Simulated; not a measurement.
# ScH2, revPBE: a self-consistent calculation at fixed positions

Program: an electronic-structure code (development build), plane waves with its own PAW datasets. The cell is disordered. It was generated, and needn't be a real material.

## Input

Lengths are in Å, energies in eV and positions fractional. Keys for the starting density, mixing and convergence are left out.

```yaml
crystal:
  lattice:
    - [3.250212, 0.314493, 0.179474]
    - [0.229689, 2.636919, -0.028941]
    - [-0.174195, 0.412657, 3.313625]
  atoms:
    - { symbol: Sc, position: [0.365602, 0.425041, 0.93371] }
    - { symbol: H, position: [0.80575, 0.85798, 0.704934] }
    - { symbol: H, position: [0.925454, 0.992101, 0.162485] }
kpoints:
  mp_grid: { grid: [6, 7, 5], shift: [0.5, 0.5, 0.0] }
magnetization:
  spin_polarized: false
scf:
  occupations: { method: gaussian, width: 0.0275 }
  lower_state_search: "off"
hamiltonian:
  pseudopotentials: { kind: paw }
  xc: revpbe
basis:
  ecutwfc: 420
```

## Result

- Free energy: -2170.2517 eV per cell, -723.4172 eV per atom (its zero depends on the PAW datasets)
- Energy extrapolated to zero smearing: -2170.2514 eV per cell
- Valence electrons: 13
- k-points at the start of the run: 105
- Spin: not polarised

Electrons near each atom are the smooth valence density's integral over a sphere (radii in Å: Sc 1.40, H 0.66). The spheres may overlap, only waves up to 11 Å⁻¹ are summed, and the values aren't ionic charges.

| Atom | Electrons |
|---|---|
| Sc 1 | 9.78 |
| H 2 | 0.66 |
| H 3 | 0.66 |

Long-wave Fourier components of the smooth valence density, as its integral over the cell times exp(-iG·r), in electrons:

| h k l | d, Å | Re | Im |
|---|---|---|---|
| 0 0 1 | 3.324 | 6.57 | 2.91 |
| 1 0 0 | 3.216 | -3.52 | -3.97 |
| 0 1 0 | 2.588 | -3.80 | -1.93 |
| 1 0 -1 | 2.317 | -3.98 | -1.81 |
| 1 0 1 | 2.305 | -1.62 | -5.06 |
| 1 1 0 | 2.222 | 1.34 | 5.14 |
| 0 1 1 | 2.157 | -3.07 | -3.77 |
| 0 1 -1 | 1.944 | -3.44 | -0.19 |
| 1 1 1 | 1.928 | -0.53 | 3.27 |
| 1 -1 0 | 1.859 | 4.13 | 1.62 |
| 1 1 -1 | 1.777 | 2.57 | 3.23 |
| 1 -1 -1 | 1.680 | 3.17 | -0.14 |
| 0 0 2 | 1.662 | 1.68 | 1.85 |
| 2 0 0 | 1.608 | -0.39 | 3.26 |

This state isn't known to be the ground state.
